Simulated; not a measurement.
# K4I4, Hartree-Fock: a self-consistent calculation at fixed positions

Program: an electronic-structure code (development build), plane waves with its own PAW datasets. The cell is strained, with displaced atoms. It was generated, and needn't be a real material.

## Input

Lengths are in Å, energies in eV and positions fractional. Keys for the starting density, mixing and convergence are left out.

```yaml
crystal:
  lattice:
    - [-7.082765, 3.477737, 3.491835]
    - [3.546709, -3.607594, 7.12418]
    - [3.546974, 3.528567, -0.039646]
  atoms:
    - { symbol: K, position: [0.022384, 0.970228, 0.996335] }
    - { symbol: K, position: [0.029071, 0.48292, 0.553998] }
    - { symbol: K, position: [0.511407, 0.717536, 0.279551] }
    - { symbol: K, position: [0.518558, 0.267221, 0.691598] }
    - { symbol: I, position: [0.240186, 0.337245, 0.202832] }
    - { symbol: I, position: [0.288224, 0.829043, 0.651175] }
    - { symbol: I, position: [0.756948, 0.125896, 0.337482] }
    - { symbol: I, position: [0.780909, 0.626771, 0.912377] }
kpoints:
  mp_grid: { grid: [2, 1, 3], shift: [0, 0, 0] }
magnetization:
  spin_polarized: false
scf:
  occupations: { method: gaussian, width: 0.2127 }
hamiltonian:
  pseudopotentials: { kind: paw }
  xc: hf
basis:
  ecutwfc: 420
```

## Result

The hybrid ran on the mesh above. Its free energy and density were then corrected to a 3×2×4 mesh, by adding the change that a PBE run showed between the two meshes.

- Free energy: -35903.2896 eV per cell, -4487.9112 eV per atom (its zero depends on the PAW datasets)
- Valence electrons: 104
- k-points at the start of the run: 4
- Spin: not polarised

Electrons near each atom are the smooth valence density's integral over a sphere (radii in Å: K 1.40, I 1.40). The spheres may overlap, only waves up to 11 Å⁻¹ are summed, and the values aren't ionic charges.

| Atom | Electrons |
|---|---|
| K 1 | 7.81 |
| K 2 | 7.82 |
| K 3 | 7.82 |
| K 4 | 7.83 |
| I 5 | 15.19 |
| I 6 | 15.15 |
| I 7 | 15.13 |
| I 8 | 15.16 |

Long-wave Fourier components of the smooth valence density, as its integral over the cell times exp(-iG·r), in electrons:

| h k l | d, Å | Re | Im |
|---|---|---|---|
| 0 1 0 | 8.593 | -3.22 | 0.98 |
| 1 0 0 | 8.093 | 0.82 | -0.86 |
| 1 -1 0 | 6.509 | -2.13 | 2.95 |
| 1 1 0 | 5.422 | -0.90 | -0.41 |
| 1 0 -1 | 4.798 | 5.62 | 7.78 |
| 0 0 1 | 4.761 | -2.76 | -4.41 |
| 0 2 0 | 4.296 | -13.5 | -1.00 |
| 0 1 -1 | 4.284 | 15.1 | 8.22 |
| 1 -1 -1 | 4.266 | -2.14 | 0.06 |
| 1 1 -1 | 4.116 | -22.8 | -8.28 |
| 1 -2 0 | 4.116 | -22.5 | 9.17 |
| 0 1 1 | 4.055 | -24.8 | 3.36 |
| 2 0 0 | 4.046 | -23.9 | 3.85 |
| 2 -1 0 | 3.946 | 8.12 | -0.09 |

This state isn't known to be the ground state.
